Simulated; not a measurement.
# OsIrSb4, a composed functional: a self-consistent calculation at fixed positions

Program: an electronic-structure code (development build), plane waves with its own PAW datasets. The cell is a crystal's, with a point defect. It was generated, and needn't be a real material.

## Input

Lengths are in Å, energies in eV and positions fractional. Keys for the starting density, mixing and convergence are left out.

```yaml
crystal:
  lattice:
    - [6.05224, -0.002551, 0.000158]
    - [-0.002872, 6.790753, 0.00942]
    - [8.5e-05, 0.004523, 3.267997]
  atoms:
    - { symbol: Os, position: [0.993538, 0.017682, 0.109013] }
    - { symbol: Ir, position: [0.462953, 0.510916, 0.54721] }
    - { symbol: Sb, position: [0.18375, 0.333935, 0.028676] }
    - { symbol: Sb, position: [0.812347, 0.672895, 0.985093] }
    - { symbol: Sb, position: [0.695975, 0.135809, 0.477782] }
    - { symbol: Sb, position: [0.296478, 0.862567, 0.397307] }
kpoints:
  mp_grid: { grid: [3, 3, 6], shift: [0.0, 0.0, 0.0] }
magnetization:
  spin_polarized: false
scf:
  occupations: { method: fermi_dirac, width: 0.1045 }
  lower_state_search: "off"
hamiltonian:
  pseudopotentials: { kind: paw }
  xc: { exchange: { b88: 0.52, slater: 0.48 }, correlation: pbesol }
basis:
  ecutwfc: 420
```

## Result

- Free energy: -48668.1831 eV per cell, -8111.3638 eV per atom (its zero depends on the PAW datasets)
- Energy extrapolated to zero smearing: -48668.1316 eV per cell
- Valence electrons: 93
- k-points at the start of the run: 28
- Spin: not polarised

Electrons near each atom are the smooth valence density's integral over a sphere (radii in Å: Os 1.40, Ir 1.40, Sb 1.40). The spheres may overlap, only waves up to 11 Å⁻¹ are summed, and the values aren't ionic charges.

| Atom | Electrons |
|---|---|
| Os 1 | 15.44 |
| Ir 2 | 15.94 |
| Sb 3 | 13.30 |
| Sb 4 | 13.10 |
| Sb 5 | 13.35 |
| Sb 6 | 13.37 |

Long-wave Fourier components of the smooth valence density, as its integral over the cell times exp(-iG·r), in electrons:

| h k l | d, Å | Re | Im |
|---|---|---|---|
| 0 1 0 | 6.791 | 3.39 | -0.17 |
| 1 0 0 | 6.052 | 1.53 | -2.91 |
| 1 -1 0 | 4.520 | 17.8 | 5.91 |
| 1 1 0 | 4.516 | 14.4 | 1.88 |
| 0 2 0 | 3.395 | 7.96 | -3.40 |
| 0 0 1 | 3.268 | -0.86 | -11.0 |
| 2 0 0 | 3.026 | -8.47 | 4.30 |
| 1 -2 0 | 2.962 | -33.2 | -2.34 |
| 1 2 0 | 2.960 | 26.2 | -2.35 |
| 0 1 1 | 2.948 | -2.23 | -12.3 |
| 0 1 -1 | 2.942 | -2.55 | 12.4 |
| 1 0 1 | 2.876 | 22.1 | -5.62 |
| 1 0 -1 | 2.876 | 32.2 | 7.93 |
| 2 -1 0 | 2.765 | 15.0 | -2.43 |

This state isn't known to be the ground state.
